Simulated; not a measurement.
# H5Sb3, r2SCAN: a self-consistent calculation at fixed positions

Program: an electronic-structure code (development build), plane waves with its own PAW datasets. The cell is a known structure type with other elements put in, at an estimated volume. It was generated, and needn't be a real material.

## Input

Lengths are in Å, energies in eV and positions fractional. Keys for the starting density, mixing and convergence are left out.

```yaml
crystal:
  lattice:
    - [0.0, 2.859301, 0.0]
    - [0.0, 0.0, 4.81485]
    - [7.042387, 1.42965, -2.407425]
  atoms:
    - { symbol: H, position: [0.1047, 0.9721, 0.7906] }
    - { symbol: H, position: [0.8953, 0.1815, 0.2094] }
    - { symbol: H, position: [0.5, 0.515, 0.0] }
    - { symbol: Sb, position: [0.6809, 0.7771, 0.6382] }
    - { symbol: Sb, position: [0.3191, 0.1389, 0.3618] }
    - { symbol: Sb, position: [0.0, 0.311, 0.0] }
    - { symbol: H, position: [0.7735, 0.9455, 0.453] }
    - { symbol: H, position: [0.2265, 0.4925, 0.547] }
kpoints:
  mp_grid: { grid: [6, 4, 3], shift: [0.5, 0.5, 0.5] }
magnetization:
  spin_polarized: false
scf:
  occupations: { method: methfessel_paxton, width: 0.0205 }
  lower_state_search: "off"
hamiltonian:
  pseudopotentials: { kind: paw }
  xc: r2scan
basis:
  ecutwfc: 500
```

## Result

- Free energy: -19567.2462 eV per cell, -2445.9058 eV per atom (its zero depends on the PAW datasets)
- Energy extrapolated to zero smearing: -19567.2463 eV per cell
- Valence electrons: 50
- k-points at the start of the run: 36
- Spin: not polarised

Electrons near each atom are the smooth valence density's integral over a sphere (radii in Å: H 0.66, Sb 1.40). The spheres may overlap, only waves up to 11 Å⁻¹ are summed, and the values aren't ionic charges.

| Atom | Electrons |
|---|---|
| H 1 | 0.73 |
| H 2 | 0.73 |
| H 3 | 0.74 |
| Sb 4 | 13.47 |
| Sb 5 | 13.47 |
| Sb 6 | 13.48 |
| H 7 | 0.71 |
| H 8 | 0.71 |

Long-wave Fourier components of the smooth valence density, as its integral over the cell times exp(-iG·r), in electrons:

| h k l | d, Å | Re | Im |
|---|---|---|---|
| 0 0 1 | 7.042 | -4.26 | 0.00 |
| 0 1 0 | 4.556 | 5.36 | -8.42 |
| 0 1 -1 | 4.556 | 5.37 | -8.42 |
| 0 0 2 | 3.521 | 7.35 | 0.00 |
| 0 1 1 | 3.361 | -22.7 | -14.2 |
| 0 1 -2 | 3.361 | -22.7 | -14.2 |
| 1 0 0 | 2.802 | 1.83 | 0.00 |
| 1 0 1 | 2.802 | 1.82 | 0.00 |
| 1 1 0 | 2.458 | -15.7 | -10.2 |
| 1 -1 1 | 2.458 | -15.7 | 10.2 |
| 1 0 2 | 2.442 | 20.0 | 0.01 |
| 1 0 -1 | 2.442 | 20.0 | -0.01 |
| 0 1 2 | 2.431 | 7.22 | -2.32 |
| 0 1 -3 | 2.431 | 7.23 | -2.32 |

This state isn't known to be the ground state.
